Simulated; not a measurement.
# Li6Hg2, PBE: a self-consistent calculation at fixed positions

Program: an electronic-structure code (development build), plane waves with its own PAW datasets. The cell is strained, with displaced atoms. It was generated, and needn't be a real material.

## Input

Lengths are in Å, energies in eV and positions fractional. Keys for the starting density, mixing and convergence are left out.

```yaml
crystal:
  lattice:
    - [-3.307022, 6.578831, 3.5162]
    - [3.300605, 0.053328, 3.403127]
    - [3.273445, 3.232383, 0.080489]
  atoms:
    - { symbol: Li, position: [0.128149, 0.370085, 0.248561] }
    - { symbol: Li, position: [0.629228, 0.91583, 0.205553] }
    - { symbol: Li, position: [0.377567, 0.167691, 0.749508] }
    - { symbol: Li, position: [0.885847, 0.639244, 0.751515] }
    - { symbol: Hg, position: [0.98021, 0.976879, 0.027494] }
    - { symbol: Hg, position: [0.511507, 0.487717, 0.028383] }
    - { symbol: Li, position: [0.251042, 0.735243, 0.500867] }
    - { symbol: Li, position: [0.739769, 0.257545, 0.494256] }
kpoints:
  mp_grid: { grid: [3, 5, 5], shift: [0.5, 0.5, 0.5] }
magnetization:
  spin_polarized: false
scf:
  occupations: { method: fermi_dirac }
  lower_state_search: "off"
hamiltonian:
  pseudopotentials: { kind: paw }
  xc: pbe
basis:
  ecutwfc: 420
```

## Result

- Free energy: -28857.1802 eV per cell, -3607.1475 eV per atom (its zero depends on the PAW datasets)
- Energy extrapolated to zero smearing: -28857.1253 eV per cell
- Valence electrons: 58
- k-points at the start of the run: 38
- Spin: not polarised

Electrons near each atom are the smooth valence density's integral over a sphere (radii in Å: Li 1.40, Hg 1.40). The spheres may overlap, only waves up to 11 Å⁻¹ are summed, and the values aren't ionic charges.

| Atom | Electrons |
|---|---|
| Li 1 | 2.62 |
| Li 2 | 2.74 |
| Li 3 | 2.65 |
| Li 4 | 2.71 |
| Hg 5 | 18.59 |
| Hg 6 | 18.59 |
| Li 7 | 2.52 |
| Li 8 | 2.56 |

Long-wave Fourier components of the smooth valence density, as its integral over the cell times exp(-iG·r), in electrons:

| h k l | d, Å | Re | Im |
|---|---|---|---|
| 1 0 0 | 7.748 | -0.18 | 3.56 |
| 0 1 0 | 4.025 | -0.35 | 0.31 |
| 0 1 1 | 3.984 | 0.47 | 0.80 |
| 1 0 1 | 3.879 | 0.35 | 3.44 |
| 2 0 0 | 3.874 | 25.2 | 1.27 |
| 1 1 1 | 3.868 | 24.3 | -1.29 |
| 1 -1 0 | 3.787 | 25.3 | -2.54 |
| 0 0 1 | 3.745 | 25.3 | -5.12 |
| 1 1 0 | 3.389 | 23.1 | 5.33 |
| 1 -1 -1 | 3.288 | 22.8 | 2.06 |
| 2 0 1 | 3.245 | 22.0 | -2.98 |
| 2 1 1 | 3.101 | 0.21 | 6.02 |
| 1 0 -1 | 3.023 | -0.78 | 2.69 |
| 2 -1 0 | 3.001 | 0.81 | 3.33 |

This state isn't known to be the ground state.
